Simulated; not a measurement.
# La6I6Ru2, PBE: a self-consistent calculation at fixed positions

Program: an electronic-structure code (development build), plane waves with its own PAW datasets. The cell matches entry 4319190 of the Crystallography Open Database, at 1.000 times its volume per atom.

## Input

Lengths are in Å, energies in eV and positions fractional. Keys for the starting density, mixing and convergence are left out.

```yaml
crystal:
  lattice:
    - [9.343, 0.0, 0.0]
    - [0.0, 4.3469, 0.0]
    - [-0.74545, 0.0, 12.47375]
  atoms:
    - { symbol: La, position: [0.09766, 0.25, 0.89152] }
    - { symbol: La, position: [0.90234, 0.75, 0.10848] }
    - { symbol: La, position: [0.12057, 0.25, 0.33723] }
    - { symbol: La, position: [0.87943, 0.75, 0.66277] }
    - { symbol: La, position: [0.31863, 0.75, 0.12271] }
    - { symbol: La, position: [0.68137, 0.25, 0.87729] }
    - { symbol: I, position: [0.39138, 0.75, 0.86265] }
    - { symbol: I, position: [0.60862, 0.25, 0.13735] }
    - { symbol: I, position: [0.3774, 0.75, 0.38335] }
    - { symbol: I, position: [0.6226, 0.25, 0.61665] }
    - { symbol: I, position: [0.1377, 0.25, 0.61825] }
    - { symbol: I, position: [0.8623, 0.75, 0.38175] }
    - { symbol: Ru, position: [0.1144, 0.25, 0.12623] }
    - { symbol: Ru, position: [0.8856, 0.75, 0.87377] }
kpoints:
  mp_grid: { grid: [2, 4, 2], shift: [0.0, 0.5, 0.0] }
magnetization:
  spin_polarized: false
scf:
  occupations: { method: fermi_dirac }
  lower_state_search: "off"
hamiltonian:
  pseudopotentials: { kind: paw }
  xc: pbe
basis:
  ecutwfc: 420
```

## Result

- Free energy: -94351.0944 eV per cell, -6739.3639 eV per atom (its zero depends on the PAW datasets)
- Energy extrapolated to zero smearing: -94351.0191 eV per cell
- Valence electrons: 200
- k-points at the start of the run: 8
- Spin: not polarised

Electrons near each atom are the smooth valence density's integral over a sphere (radii in Å: La 1.40, I 1.40, Ru 1.40). The spheres may overlap, only waves up to 11 Å⁻¹ are summed, and the values aren't ionic charges.

| Atom | Electrons |
|---|---|
| La 1 | 8.27 |
| La 2 | 8.27 |
| La 3 | 8.31 |
| La 4 | 8.31 |
| La 5 | 8.25 |
| La 6 | 8.25 |
| I 7 | 15.13 |
| I 8 | 15.13 |
| I 9 | 15.13 |
| I 10 | 15.13 |
| I 11 | 15.13 |
| I 12 | 15.13 |
| Ru 13 | 15.32 |
| Ru 14 | 15.32 |

Long-wave Fourier components of the smooth valence density, as its integral over the cell times exp(-iG·r), in electrons:

| h k l | d, Å | Re | Im |
|---|---|---|---|
| 0 0 1 | 12.474 | 14.6 | 0.00 |
| 1 0 0 | 9.326 | 17.8 | 0.00 |
| 1 0 -1 | 7.693 | 14.5 | 0.00 |
| 1 0 1 | 7.264 | -11.8 | 0.00 |
| 0 0 2 | 6.237 | -3.15 | 0.00 |
| 1 0 -2 | 5.333 | -1.77 | 0.00 |
| 1 0 2 | 5.047 | 1.29 | 0.00 |
| 2 0 0 | 4.663 | 1.92 | 0.00 |
| 2 0 -1 | 4.456 | 4.24 | 0.00 |
| 2 0 1 | 4.285 | 6.15 | 0.00 |
| 0 0 3 | 4.158 | -10.7 | 0.00 |
| 0 1 1 | 4.105 | 2.99 | 0.00 |
| 0 1 -1 | 4.105 | -2.99 | 0.00 |
| 1 1 0 | 3.940 | -5.88 | 0.00 |

This state isn't known to be the ground state.
